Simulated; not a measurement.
# Zn11Ge6La4, a composed functional: a self-consistent calculation at fixed positions

Program: an electronic-structure code (development build), plane waves with its own PAW datasets. The cell is a crystal's, with a point defect. It was generated, and needn't be a real material.

## Input

Lengths are in Å, energies in eV and positions fractional. Keys for the starting density, mixing and convergence are left out.

```yaml
crystal:
  lattice:
    - [7.974661, 0.131189, 0.11966]
    - [-3.809305, 6.510861, 4.022551]
    - [0.128824, -0.314317, 8.670446]
  atoms:
    - { symbol: Zn, position: [0.170945, 0.989921, 0.033616] }
    - { symbol: Zn, position: [0.151386, 0.958939, 0.488622] }
    - { symbol: Zn, position: [0.798047, 0.783777, 0.12904] }
    - { symbol: Zn, position: [0.800621, 0.796039, 0.588039] }
    - { symbol: Zn, position: [0.02955, 0.208301, 0.419607] }
    - { symbol: Zn, position: [0.006821, 0.197992, 0.888335] }
    - { symbol: Ge, position: [0.351349, 0.999674, 0.308803] }
    - { symbol: Ge, position: [0.438803, 0.019243, 0.760714] }
    - { symbol: Ge, position: [0.587609, 0.630874, 0.455359] }
    - { symbol: Ge, position: [0.634734, 0.646052, 0.88676] }
    - { symbol: Ge, position: [0.044448, 0.423206, 0.02407] }
    - { symbol: Ge, position: [0.99265, 0.401669, 0.548224] }
    - { symbol: La, position: [0.327022, 0.653068, 0.1359] }
    - { symbol: La, position: [0.374615, 0.712886, 0.664333] }
    - { symbol: La, position: [0.671418, 0.309435, 0.382574] }
    - { symbol: La, position: [0.647245, 0.293878, 0.837907] }
    - { symbol: Zn, position: [0.726767, 0.011573, 0.241186] }
    - { symbol: Zn, position: [0.684573, 0.955378, 0.756236] }
    - { symbol: Zn, position: [0.265195, 0.280647, 0.115475] }
    - { symbol: Zn, position: [0.302069, 0.327805, 0.585741] }
    - { symbol: Zn, position: [0.967933, 0.691562, 0.394869] }
kpoints:
  mp_grid: { grid: [3, 3, 3], shift: [0.5, 0.0, 0.5] }
magnetization:
  spin_polarized: false
scf:
  occupations: { method: cold, width: 0.0616 }
  lower_state_search: "off"
hamiltonian:
  pseudopotentials: { kind: paw }
  xc:
    exchange: { pbe: { weight: 1.0, kappa: 0.944, mu: 0.1703 } }
    correlation: pbesol
basis:
  ecutwfc: 420
```

## Result

- Free energy: -86861.4848 eV per cell, -4136.2612 eV per atom (its zero depends on the PAW datasets)
- Energy extrapolated to zero smearing: -86861.4835 eV per cell
- Valence electrons: 260
- k-points at the start of the run: 14
- Spin: not polarised

Electrons near each atom are the smooth valence density's integral over a sphere (radii in Å: Zn 1.40, Ge 1.40, La 1.40). The spheres may overlap, only waves up to 11 Å⁻¹ are summed, and the values aren't ionic charges.

| Atom | Electrons |
|---|---|
| Zn 1 | 11.14 |
| Zn 2 | 11.72 |
| Zn 3 | 11.15 |
| Zn 4 | 11.50 |
| Zn 5 | 11.27 |
| Zn 6 | 11.18 |
| Ge 7 | 13.25 |
| Ge 8 | 13.24 |
| Ge 9 | 13.13 |
| Ge 10 | 13.13 |
| Ge 11 | 12.93 |
| Ge 12 | 13.03 |
| La 13 | 8.23 |
| La 14 | 8.34 |
| La 15 | 8.22 |
| La 16 | 8.27 |
| Zn 17 | 11.07 |
| Zn 18 | 11.62 |
| Zn 19 | 11.23 |
| Zn 20 | 11.16 |
| Zn 21 | 11.31 |

Long-wave Fourier components of the smooth valence density, as its integral over the cell times exp(-iG·r), in electrons:

| h k l | d, Å | Re | Im |
|---|---|---|---|
| 0 0 1 | 7.532 | -19.0 | -1.72 |
| 0 1 1 | 7.038 | 5.62 | -10.9 |
| 1 0 0 | 6.961 | 6.90 | 0.62 |
| 1 -1 0 | 6.751 | 22.2 | 17.5 |
| 0 1 0 | 6.717 | 18.6 | -0.35 |
| 1 0 1 | 5.955 | -14.6 | -23.8 |
| 1 -1 -1 | 5.770 | 14.6 | 18.1 |
| 1 0 -1 | 4.549 | 8.42 | 14.3 |
| 1 -1 1 | 4.513 | -14.1 | 7.21 |
| 1 1 1 | 4.402 | 5.48 | -3.71 |
| 0 1 2 | 4.325 | -32.0 | 0.78 |
| 1 -2 -1 | 4.223 | 12.1 | -1.08 |
| 0 1 -1 | 4.103 | -0.28 | -5.09 |
| 2 -1 0 | 3.984 | -19.7 | 24.4 |

This state isn't known to be the ground state.
